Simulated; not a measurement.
# NiSe, a composed functional: a self-consistent calculation at fixed positions

Program: an electronic-structure code (development build), plane waves with its own PAW datasets. The cell is a known structure type with other elements put in, at an estimated volume. It was generated, and needn't be a real material.

## Input

Lengths are in Å, energies in eV and positions fractional. Keys for the starting density, mixing and convergence are left out.

```yaml
crystal:
  lattice:
    - [0.0, 2.714575, 2.714575]
    - [2.714575, 0.0, 2.714575]
    - [2.714575, 2.714575, 0.0]
  atoms:
    - { symbol: Ni, position: [0.0, 0.0, 0.0], spin: 2.0 }
    - { symbol: Se, position: [0.25, 0.25, 0.25] }
kpoints:
  mp_grid: { grid: [6, 6, 6], shift: [0, 0, 0] }
magnetization:
  spin_polarized: true
scf:
  occupations: { method: fermi_dirac }
hamiltonian:
  pseudopotentials: { kind: paw }
  xc: { exchange: pbe, correlation: pbe, exx: { coeff: 0.357 } }
basis:
  ecutwfc: 420
```

## Result

- Free energy: -11309.5677 eV per cell, -5654.7838 eV per atom (its zero depends on the PAW datasets)
- Energy extrapolated to zero smearing: -11309.5677 eV per cell
- Valence electrons: 34
- k-points at the start of the run: 16
- Spin: collinear
- Total spin moment of the cell: about 2.0 μB

Electrons near each atom are the smooth valence density's integral over a sphere (radii in Å: Ni 1.38, Se 1.40). The spheres may overlap, only waves up to 11 Å⁻¹ are summed, and the values aren't ionic charges. The spin moments are the program's own, from other spheres that don't overlap.

| Atom | Electrons | Spin moment, μB |
|---|---|---|
| Ni 1 | 17.45 | 1.73 |
| Se 2 | 15.38 | 0.10 |

Long-wave Fourier components of the smooth valence density, as the integral over the cell of the density times exp(-iG·r), in electrons:

| h k l | d, Å | Re | Im |
|---|---|---|---|
| 0 0 1 | 3.135 | 13.7 | -11.3 |
| 0 1 0 | 3.135 | 13.7 | -11.3 |
| 1 0 0 | 3.135 | 13.7 | -11.3 |
| 1 1 1 | 3.135 | 13.7 | 11.3 |
| 0 1 1 | 2.715 | 2.61 | -0.04 |
| 1 0 1 | 2.715 | 2.61 | 0.04 |
| 1 1 0 | 2.715 | 2.61 | -0.04 |
| 0 1 -1 | 1.919 | 17.5 | -0.01 |
| 1 0 -1 | 1.919 | 17.6 | 0.00 |
| 1 1 2 | 1.919 | 17.6 | 0.00 |
| 1 -1 0 | 1.919 | 17.5 | 0.01 |
| 1 2 1 | 1.919 | 17.5 | -0.01 |
| 2 1 1 | 1.919 | 17.6 | 0.00 |
| 0 1 2 | 1.637 | 8.68 | 6.18 |

This state isn't known to be the ground state.
